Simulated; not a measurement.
# NiO, PBEsol: a self-consistent calculation at fixed positions

Program: an electronic-structure code (development build), plane waves with its own PAW datasets. The cell matches entry 4320499 of the Crystallography Open Database, at 1.017 times its volume per atom.

## Input

Lengths are in Å, energies in eV and positions fractional. Keys for the starting density, mixing and convergence are left out.

```yaml
crystal:
  lattice:
    - [0.0, 2.109904, 2.109904]
    - [2.109904, 0.0, 2.109904]
    - [2.109904, 2.109904, 0.0]
  atoms:
    - { symbol: Ni, position: [0.0, 0.0, 0.0] }
    - { symbol: O, position: [0.5, 0.5, 0.5] }
kpoints:
  mp_grid: { grid: [7, 7, 7], shift: [0.0, 0.0, 0.0] }
magnetization:
  spin_polarized: false
scf:
  occupations: { method: gaussian, width: 0.0497 }
  lower_state_search: "off"
hamiltonian:
  pseudopotentials: { kind: paw }
  xc: pbesol
basis:
  ecutwfc: 420
```

## Result

- Free energy: -6364.1692 eV per cell, -3182.0846 eV per atom (its zero depends on the PAW datasets)
- Energy extrapolated to zero smearing: -6364.1669 eV per cell
- Valence electrons: 24
- k-points at the start of the run: 20
- Spin: not polarised

Electrons near each atom are the smooth valence density's integral over a sphere (radii in Å: Ni 1.38, O 0.95). The spheres may overlap, only waves up to 11 Å⁻¹ are summed, and the values aren't ionic charges.

| Atom | Electrons |
|---|---|
| Ni 1 | 17.63 |
| O 2 | 5.57 |

Long-wave Fourier components of the smooth valence density, as its integral over the cell times exp(-iG·r), in electrons:

| h k l | d, Å | Re | Im |
|---|---|---|---|
| 0 0 1 | 2.436 | 8.38 | 0.00 |
| 0 1 0 | 2.436 | 8.38 | 0.00 |
| 1 0 0 | 2.436 | 8.38 | 0.00 |
| 1 1 1 | 2.436 | 8.38 | 0.00 |
| 0 1 1 | 2.110 | 14.1 | 0.00 |
| 1 0 1 | 2.110 | 14.1 | 0.00 |
| 1 1 0 | 2.110 | 14.1 | 0.00 |
| 0 1 -1 | 1.492 | 9.56 | 0.00 |
| 1 0 -1 | 1.492 | 9.56 | 0.00 |
| 1 1 2 | 1.492 | 9.56 | 0.00 |
| 1 2 1 | 1.492 | 9.56 | 0.00 |
| 1 -1 0 | 1.492 | 9.56 | 0.00 |
| 2 1 1 | 1.492 | 9.56 | 0.00 |
| 0 1 2 | 1.272 | 5.08 | 0.00 |

This state isn't known to be the ground state.
